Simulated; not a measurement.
# Bi12Te12S6, r2SCAN: a self-consistent calculation at fixed positions

Program: an electronic-structure code (development build), plane waves with its own PAW datasets. The cell is a slab in vacuum. It was generated, and needn't be a real material.

## Input

Lengths are in Å, energies in eV and positions fractional. Keys for the starting density, mixing and convergence are left out.

```yaml
crystal:
  lattice:
    - [4.328228, 0.0, 0.0]
    - [-2.155279, -10.190064, 0.0]
    - [0.0, 0.0, 30.054144]
  atoms:
    - { symbol: Bi, position: [0.155782, 0.1929, 0.06574] }
    - { symbol: Bi, position: [0.669133, 0.258908, 0.187506] }
    - { symbol: Bi, position: [0.160074, 0.287237, 0.314304] }
    - { symbol: Bi, position: [0.63945, 0.358916, 0.44137] }
    - { symbol: Bi, position: [0.214765, 0.395565, 0.554233] }
    - { symbol: Bi, position: [0.71565, 0.452469, 0.678205] }
    - { symbol: Bi, position: [0.453183, 0.836403, 0.042467] }
    - { symbol: Bi, position: [0.998205, 0.910036, 0.156431] }
    - { symbol: Bi, position: [0.52065, 0.97316, 0.281373] }
    - { symbol: Bi, position: [0.008424, 0.953184, 0.407259] }
    - { symbol: Bi, position: [0.553759, 0.031983, 0.52634] }
    - { symbol: Bi, position: [0.085307, 0.100695, 0.654706] }
    - { symbol: Te, position: [0.750006, 0.359732, 0.021395] }
    - { symbol: Te, position: [0.345464, 0.438778, 0.140508] }
    - { symbol: Te, position: [0.832882, 0.480473, 0.264531] }
    - { symbol: Te, position: [0.264312, 0.529349, 0.385337] }
    - { symbol: Te, position: [0.821705, 0.564088, 0.50917] }
    - { symbol: Te, position: [0.298409, 0.611542, 0.630127] }
    - { symbol: Te, position: [0.876783, 0.664513, 0.083215] }
    - { symbol: Te, position: [0.403301, 0.720739, 0.21156] }
    - { symbol: Te, position: [0.843162, 0.781978, 0.336954] }
    - { symbol: Te, position: [0.391174, 0.812444, 0.461139] }
    - { symbol: Te, position: [0.962295, 0.871895, 0.57172] }
    - { symbol: Te, position: [0.412248, 0.946241, 0.703895] }
    - { symbol: S, position: [0.591412, 0.043346, 0.109791] }
    - { symbol: S, position: [0.051494, 0.080776, 0.239985] }
    - { symbol: S, position: [0.57003, 0.138684, 0.358717] }
    - { symbol: S, position: [0.162005, 0.176229, 0.493256] }
    - { symbol: S, position: [0.593222, 0.250539, 0.612864] }
    - { symbol: S, position: [0.178355, 0.29991, 0.734285] }
kpoints:
  mp_grid: { grid: [4, 2, 1], shift: [0.0, 0.5, 0.0] }
magnetization:
  spin_polarized: false
scf:
  occupations: { method: gaussian, width: 0.2423 }
  lower_state_search: "off"
hamiltonian:
  pseudopotentials: { kind: paw }
  xc: r2scan
basis:
  ecutwfc: 500
```

## Result

- Free energy: -238306.8165 eV per cell, -7943.5605 eV per atom (its zero depends on the PAW datasets)
- Energy extrapolated to zero smearing: -238306.6314 eV per cell
- Valence electrons: 408
- k-points at the start of the run: 4
- Spin: not polarised

Electrons near each atom are the smooth valence density's integral over a sphere (radii in Å: Bi 1.40, Te 1.40, S 1.32). The spheres may overlap, only waves up to 11 Å⁻¹ are summed, and the values aren't ionic charges.

| Atom | Electrons |
|---|---|
| Bi 1 | 12.64 |
| Bi 2 | 12.62 |
| Bi 3 | 12.58 |
| Bi 4 | 12.63 |
| Bi 5 | 12.62 |
| Bi 6 | 12.56 |
| Bi 7 | 12.67 |
| Bi 8 | 12.59 |
| Bi 9 | 12.64 |
| Bi 10 | 12.72 |
| Bi 11 | 12.71 |
| Bi 12 | 12.65 |
| Te 13 | 14.01 |
| Te 14 | 13.98 |
| Te 15 | 13.97 |
| Te 16 | 13.96 |
| Te 17 | 14.05 |
| Te 18 | 14.04 |
| Te 19 | 13.95 |
| Te 20 | 13.96 |
| Te 21 | 14.08 |
| Te 22 | 14.06 |
| Te 23 | 14.05 |
| Te 24 | 14.02 |
| S 25 | 5.22 |
| S 26 | 5.26 |
| S 27 | 5.18 |
| S 28 | 5.26 |
| S 29 | 5.22 |
| S 30 | 4.98 |

Long-wave Fourier components of the smooth valence density, as its integral over the cell times exp(-iG·r), in electrons:

| h k l | d, Å | Re | Im |
|---|---|---|---|
| 0 0 1 | 30.054 | -85.8 | -96.3 |
| 0 0 2 | 15.027 | 15.6 | -87.2 |
| 0 1 0 | 10.190 | -2.64 | -1.99 |
| 0 0 3 | 10.018 | 24.6 | -23.7 |
| 0 1 1 | 9.650 | 6.40 | -5.33 |
| 0 1 -1 | 9.650 | -11.8 | -13.2 |
| 0 1 2 | 8.434 | -13.4 | 8.25 |
| 0 1 -2 | 8.434 | -2.32 | 4.95 |
| 0 0 4 | 7.513 | -0.76 | -8.83 |
| 0 1 3 | 7.144 | 2.20 | -13.7 |
| 0 1 -3 | 7.144 | -1.74 | -6.17 |
| 0 1 4 | 6.047 | 6.32 | -11.9 |
| 0 1 -4 | 6.047 | 3.37 | -8.72 |
| 0 0 5 | 6.011 | -23.8 | -26.6 |

This state isn't known to be the ground state.
